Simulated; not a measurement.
# Cu4O8Rb4, PBE +U: a self-consistent calculation at fixed positions

Program: an electronic-structure code (development build), plane waves with its own PAW datasets. The cell matches entry 1527506 of the Crystallography Open Database, at 1.016 times its volume per atom.

## Input

Lengths are in Å, energies in eV and positions fractional. Keys for the starting density, mixing and convergence are left out.

```yaml
crystal:
  lattice:
    - [4.80598604, 12.08534565, 0.0]
    - [2.40299302, -6.04267282, 0.0]
    - [0.0, 0.0, -5.45951971]
  atoms:
    - { symbol: Cu, position: [0.0, 0.0, 0.75] }
    - { symbol: Cu, position: [0.5, 0.0, 0.75] }
    - { symbol: Cu, position: [0.0, 0.0, 0.25] }
    - { symbol: Cu, position: [0.5, 0.0, 0.25] }
    - { symbol: O, position: [0.052, 0.896, 0.0] }
    - { symbol: O, position: [0.552, 0.896, 0.0] }
    - { symbol: O, position: [0.448, 0.104, 0.5] }
    - { symbol: O, position: [0.948, 0.104, 0.5] }
    - { symbol: O, position: [0.448, 0.104, 0.0] }
    - { symbol: O, position: [0.948, 0.104, 0.0] }
    - { symbol: O, position: [0.052, 0.896, 0.5] }
    - { symbol: O, position: [0.552, 0.896, 0.5] }
    - { symbol: Rb, position: [0.154, 0.692, 0.75] }
    - { symbol: Rb, position: [0.654, 0.692, 0.75] }
    - { symbol: Rb, position: [0.346, 0.308, 0.25] }
    - { symbol: Rb, position: [0.846, 0.308, 0.25] }
kpoints:
  mp_grid: { grid: [2, 4, 4], shift: [0.5, 0.5, 0.0] }
magnetization:
  spin_polarized: true
scf:
  occupations: { method: fermi_dirac }
hamiltonian:
  pseudopotentials: { kind: paw }
  xc: pbe
  hubbard:
    projectors: all-electron-ortho-atomic
    sites: [{ species: Cu, l: d, u: 4.51, j: 0.49 }]
basis:
  ecutwfc: 420
```

## Result

- Free energy: -44101.2022 eV per cell, -2756.3251 eV per atom (its zero depends on the PAW datasets)
- Energy extrapolated to zero smearing: -44101.1981 eV per cell
- Valence electrons: 160
- k-points at the start of the run: 12
- Spin: collinear, with every site's spin moment under 0.01 μB

Electrons near each atom are the smooth valence density's integral over a sphere (radii in Å: Cu 1.40, O 0.95, Rb 1.40). The spheres may overlap, only waves up to 11 Å⁻¹ are summed, and the values aren't ionic charges.

| Atom | Electrons |
|---|---|
| Cu 1 | 19.73 |
| Cu 2 | 19.73 |
| Cu 3 | 19.73 |
| Cu 4 | 19.73 |
| O 5 | 5.59 |
| O 6 | 5.59 |
| O 7 | 5.59 |
| O 8 | 5.59 |
| O 9 | 5.59 |
| O 10 | 5.59 |
| O 11 | 5.59 |
| O 12 | 5.59 |
| Rb 13 | 7.50 |
| Rb 14 | 7.50 |
| Rb 15 | 7.50 |
| Rb 16 | 7.50 |

Long-wave Fourier components of the smooth valence density, as its integral over the cell times exp(-iG·r), in electrons:

| h k l | d, Å | Re | Im |
|---|---|---|---|
| 2 -1 0 | 6.043 | 60.5 | 0.00 |
| 2 0 0 | 4.466 | 91.4 | 0.00 |
| 0 1 0 | 4.466 | 91.4 | 0.00 |
| 2 -1 1 | 4.051 | -15.2 | 0.00 |
| 2 -1 -1 | 4.051 | 15.2 | 0.00 |
| 2 0 1 | 3.457 | 18.5 | 0.00 |
| 2 0 -1 | 3.457 | -18.5 | 0.00 |
| 0 1 1 | 3.457 | -18.5 | 0.00 |
| 0 1 -1 | 3.457 | 18.5 | 0.00 |
| 4 -1 0 | 3.087 | 59.7 | 0.00 |
| 2 -2 0 | 3.087 | 59.7 | 0.00 |
| 4 -2 0 | 3.021 | 28.1 | 0.00 |
| 0 0 2 | 2.730 | -36.0 | 0.00 |
| 4 -1 1 | 2.687 | -6.65 | 0.00 |

This state isn't known to be the ground state.
